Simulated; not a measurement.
# BaAg2Hf2, a composed functional: a self-consistent calculation at fixed positions

Program: an electronic-structure code (development build), plane waves with its own PAW datasets. The cell is a known structure type with other elements put in, at an estimated volume, with no exact symmetry. It was generated, and needn't be a real material.

## Input

Lengths are in Å, energies in eV and positions fractional. Keys for the starting density, mixing and convergence are left out.

```yaml
crystal:
  lattice:
    - [-0.01449409, 4.64274941, -0.0323689]
    - [4.6454204, -0.01449409, -0.02849116]
    - [2.34907809, 2.35231667, -5.35557903]
  atoms:
    - { symbol: Ba, position: [0.010312, 0.022985, 0.989976] }
    - { symbol: Ag, position: [0.727609, 0.249728, 0.519156] }
    - { symbol: Ag, position: [0.268697, 0.755947, 0.475286] }
    - { symbol: Hf, position: [0.338961, 0.378204, 0.251932] }
    - { symbol: Hf, position: [0.627687, 0.621263, 0.739754] }
kpoints:
  mp_grid: { grid: [4, 4, 4], shift: [0.0, 0.5, 0.0] }
magnetization:
  spin_polarized: false
scf:
  occupations: { method: fermi_dirac, width: 0.0847 }
  lower_state_search: "off"
hamiltonian:
  pseudopotentials: { kind: paw }
  xc: { exchange: { b88: 0.39, rpbe: 0.61 }, correlation: pbe }
basis:
  ecutwfc: 420
```

## Result

- Free energy: -52651.5984 eV per cell, -10530.3197 eV per atom (its zero depends on the PAW datasets)
- Energy extrapolated to zero smearing: -52651.5252 eV per cell
- Valence electrons: 100
- k-points at the start of the run: 32
- Spin: not polarised

Electrons near each atom are the smooth valence density's integral over a sphere (radii in Å: Ba 1.40, Ag 1.40, Hf 1.40). The spheres may overlap, only waves up to 11 Å⁻¹ are summed, and the values aren't ionic charges.

| Atom | Electrons |
|---|---|
| Ba 1 | 7.48 |
| Ag 2 | 18.42 |
| Ag 3 | 18.40 |
| Hf 4 | 24.15 |
| Hf 5 | 24.16 |

Long-wave Fourier components of the smooth valence density, as its integral over the cell times exp(-iG·r), in electrons:

| h k l | d, Å | Re | Im |
|---|---|---|---|
| 0 0 1 | 5.324 | -27.5 | -0.18 |
| 1 0 1 | 4.278 | -26.3 | -4.18 |
| 0 1 1 | 4.277 | -18.4 | -1.23 |
| 0 1 0 | 4.238 | -23.9 | -0.86 |
| 1 0 0 | 4.234 | -23.9 | -3.09 |
| 1 -1 0 | 3.294 | 13.6 | 3.29 |
| 1 1 1 | 3.273 | 13.5 | 4.00 |
| 1 0 2 | 2.839 | 28.8 | 3.86 |
| 0 1 2 | 2.838 | 22.6 | 1.22 |
| 1 1 2 | 2.812 | 27.4 | 0.57 |
| 0 1 -1 | 2.804 | 22.9 | -1.06 |
| 1 -1 1 | 2.803 | 30.2 | 1.98 |
| 1 0 -1 | 2.801 | 35.9 | 1.68 |
| 1 -1 -1 | 2.800 | 20.1 | -0.14 |

This state isn't known to be the ground state.
